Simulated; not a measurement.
# Se4Tl2CFe, r2SCAN: a self-consistent calculation at fixed positions

Program: an electronic-structure code (development build), plane waves with its own PAW datasets. The cell is a crystal's, with a point defect. It was generated, and needn't be a real material.

## Input

Lengths are in Å, energies in eV and positions fractional. Keys for the starting density, mixing and convergence are left out.

```yaml
crystal:
  lattice:
    - [-0.049943, 5.564321, -0.037172]
    - [5.976308, -2.836621, 0.041175]
    - [3.312873, 0.011911, -6.28012]
  atoms:
    - { symbol: Se, position: [0.551147, 0.080475, 0.689889] }
    - { symbol: Se, position: [0.50607, 0.900596, 0.300602] }
    - { symbol: Tl, position: [0.182797, 0.347964, 0.363475] }
    - { symbol: Tl, position: [0.802633, 0.670681, 0.620901] }
    - { symbol: C, position: [0.238141, 0.958472, 0.0124] }
    - { symbol: Fe, position: [0.757428, 0.028422, 0.962053] }
    - { symbol: Se, position: [0.191068, 0.356875, 0.887731] }
    - { symbol: Se, position: [0.847429, 0.67637, 0.108501] }
kpoints:
  mp_grid: { grid: [4, 4, 3], shift: [0.0, 0.0, 0.0] }
magnetization:
  spin_polarized: false
scf:
  occupations: { method: fermi_dirac }
  lower_state_search: "off"
hamiltonian:
  pseudopotentials: { kind: paw }
  xc: r2scan
basis:
  ecutwfc: 500
```

## Result

- Free energy: -49563.2577 eV per cell, -6195.4072 eV per atom (its zero depends on the PAW datasets)
- Energy extrapolated to zero smearing: -49563.1505 eV per cell
- Valence electrons: 110
- k-points at the start of the run: 26
- Spin: not polarised

Electrons near each atom are the smooth valence density's integral over a sphere (radii in Å: Se 1.40, Tl 1.40, C 1.06, Fe 1.40). The spheres may overlap, only waves up to 11 Å⁻¹ are summed, and the values aren't ionic charges.

| Atom | Electrons |
|---|---|
| Se 1 | 14.95 |
| Se 2 | 14.89 |
| Tl 3 | 11.14 |
| Tl 4 | 11.16 |
| C 5 | 3.23 |
| Fe 6 | 15.81 |
| Se 7 | 14.89 |
| Se 8 | 15.05 |

Long-wave Fourier components of the smooth valence density, as its integral over the cell times exp(-iG·r), in electrons:

| h k l | d, Å | Re | Im |
|---|---|---|---|
| 0 0 1 | 6.292 | 14.9 | 2.43 |
| 0 1 1 | 5.481 | 21.8 | 1.61 |
| 0 1 0 | 5.273 | 14.9 | 1.87 |
| 1 -1 0 | 4.966 | -1.45 | 17.6 |
| 1 0 0 | 4.876 | -5.64 | 14.3 |
| 1 0 1 | 4.361 | 9.70 | 5.14 |
| 1 -1 -1 | 4.360 | 5.19 | 9.16 |
| 1 -1 1 | 3.558 | 9.60 | 6.04 |
| 0 1 2 | 3.511 | 22.0 | 0.19 |
| 1 0 -1 | 3.491 | 16.7 | 7.56 |
| 0 1 -1 | 3.349 | -11.9 | -3.71 |
| 1 -2 -1 | 3.243 | -23.4 | 13.7 |
| 1 1 1 | 3.193 | -13.7 | 14.6 |
| 0 0 2 | 3.146 | -1.13 | 4.02 |

This state isn't known to be the ground state.
